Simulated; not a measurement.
# Tl2Na2, HSE06: a self-consistent calculation at fixed positions

Program: an electronic-structure code (development build), plane waves with its own PAW datasets. The cell is a crystal's, with a point defect. It was generated, and needn't be a real material.

## Input

Lengths are in Å, energies in eV and positions fractional. Keys for the starting density, mixing and convergence are left out.

```yaml
crystal:
  lattice:
    - [0.033871, 3.622195, 3.41137]
    - [3.740348, -0.071443, 3.516683]
    - [3.714436, 3.701597, -0.045531]
  atoms:
    - { symbol: Tl, position: [0.517397, 0.502819, 0.486675] }
    - { symbol: Na, position: [0.752517, 0.748321, 0.753689] }
    - { symbol: Tl, position: [0.002204, 0.988583, 0.995426] }
    - { symbol: Na, position: [0.263718, 0.248758, 0.245267] }
kpoints:
  mp_grid: { grid: [3, 3, 3], shift: [0, 0, 0] }
magnetization:
  spin_polarized: false
scf:
  occupations: { method: methfessel_paxton, width: 0.0156 }
hamiltonian:
  pseudopotentials: { kind: paw }
  xc: hse06
basis:
  ecutwfc: 420
```

## Result

The hybrid ran on the mesh above. Its free energy and density were then corrected to a 5×4×4 mesh, by adding the change that a PBE run showed between the two meshes.

- Free energy: -25868.5061 eV per cell, -6467.1265 eV per atom (its zero depends on the PAW datasets)
- Valence electrons: 44
- k-points at the start of the run: 14
- Spin: not polarised

Electrons near each atom are the smooth valence density's integral over a sphere (radii in Å: Tl 1.40, Na 1.40). The spheres may overlap, only waves up to 11 Å⁻¹ are summed, and the values aren't ionic charges.

| Atom | Electrons |
|---|---|
| Tl 1 | 11.30 |
| Na 2 | 8.39 |
| Tl 3 | 11.30 |
| Na 4 | 8.39 |

Long-wave Fourier components of the smooth valence density, as its integral over the cell times exp(-iG·r), in electrons:

| h k l | d, Å | Re | Im |
|---|---|---|---|
| 0 1 0 | 4.268 | -0.04 | 0.82 |
| 0 0 1 | 4.226 | 0.42 | -0.50 |
| 1 1 1 | 4.154 | 0.12 | 1.18 |
| 1 0 0 | 4.102 | -0.47 | 0.90 |
| 0 1 1 | 3.710 | 2.41 | 1.22 |
| 1 0 1 | 3.695 | 2.43 | 0.60 |
| 1 1 0 | 3.484 | 1.86 | 0.04 |
| 1 1 2 | 2.622 | 24.1 | 0.47 |
| 1 -1 0 | 2.615 | 24.1 | -1.78 |
| 0 1 -1 | 2.590 | 23.9 | -0.26 |
| 1 2 1 | 2.561 | 23.6 | 0.19 |
| 1 0 -1 | 2.519 | 23.2 | -1.97 |
| 2 1 1 | 2.483 | 22.9 | -1.52 |
| 1 -1 1 | 2.246 | -0.09 | -0.22 |

This state isn't known to be the ground state.
